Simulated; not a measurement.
# Mn2Se2, PBEsol +U: a self-consistent calculation at fixed positions

Program: an electronic-structure code (development build), plane waves with its own PAW datasets. The cell is a known structure type with other elements put in, at an estimated volume. It was generated, and needn't be a real material.

## Input

Lengths are in Å, energies in eV and positions fractional. Keys for the starting density, mixing and convergence are left out.

```yaml
crystal:
  lattice:
    - [2.8047467, 2.8047467, 0.0]
    - [-2.8047467, 2.8047467, 0.0]
    - [0.0, 0.0, 5.6094934]
  atoms:
    - { symbol: Mn, position: [0.0, 0.0, 0.0], spin: 5.0 }
    - { symbol: Mn, position: [0.5, 0.5, 0.5], spin: -5.0 }
    - { symbol: Se, position: [0.0, 0.0, 0.5] }
    - { symbol: Se, position: [0.5, 0.5, 0.0] }
kpoints:
  mp_grid: { grid: [5, 5, 3], shift: [0.0, 0.0, 0.5] }
magnetization:
  spin_polarized: true
scf:
  occupations: { method: fermi_dirac, width: 0.0333 }
hamiltonian:
  pseudopotentials: { kind: paw }
  xc: pbesol
  hubbard:
    projectors: all-electron-ortho-atomic
    sites: [{ species: Mn, l: d, u_eff: 1.75 }]
basis:
  ecutwfc: 420
```

## Result

- Free energy: -18585.7801 eV per cell, -4646.4450 eV per atom (its zero depends on the PAW datasets)
- Energy extrapolated to zero smearing: -18585.7801 eV per cell
- Valence electrons: 62
- k-points at the start of the run: 12
- Spin: collinear
- Total spin moment of the cell: about 0.0 μB

Electrons near each atom are the smooth valence density's integral over a sphere (radii in Å: Mn 1.40, Se 1.40). The spheres may overlap, only waves up to 11 Å⁻¹ are summed, and the values aren't ionic charges. The spin moments are the program's own, from other spheres that don't overlap.

| Atom | Electrons | Spin moment, μB |
|---|---|---|
| Mn 1 | 13.72 | 4.52 |
| Mn 2 | 13.72 | -4.52 |
| Se 3 | 15.02 | -0.03 |
| Se 4 | 15.02 | 0.03 |

Long-wave Fourier components of the smooth valence density, as its integral over the cell times exp(-iG·r), in electrons:

| h k l | d, Å | Re | Im |
|---|---|---|---|
| 0 1 1 | 3.239 | -1.47 | 0.00 |
| 0 1 -1 | 3.239 | -1.47 | 0.00 |
| 1 0 1 | 3.239 | -1.47 | 0.00 |
| 1 0 -1 | 3.239 | -1.47 | 0.00 |
| 0 0 2 | 2.805 | 40.5 | 0.00 |
| 1 1 0 | 2.805 | 40.5 | 0.00 |
| 1 -1 0 | 2.805 | 40.5 | 0.00 |
| 0 2 0 | 1.983 | 30.4 | 0.00 |
| 1 1 2 | 1.983 | 30.4 | 0.00 |
| 1 1 -2 | 1.983 | 30.4 | 0.00 |
| 1 -1 2 | 1.983 | 30.4 | 0.00 |
| 1 -1 -2 | 1.983 | 30.4 | 0.00 |
| 2 0 0 | 1.983 | 30.4 | 0.00 |
| 0 1 3 | 1.691 | -0.33 | 0.00 |

This state isn't known to be the ground state.
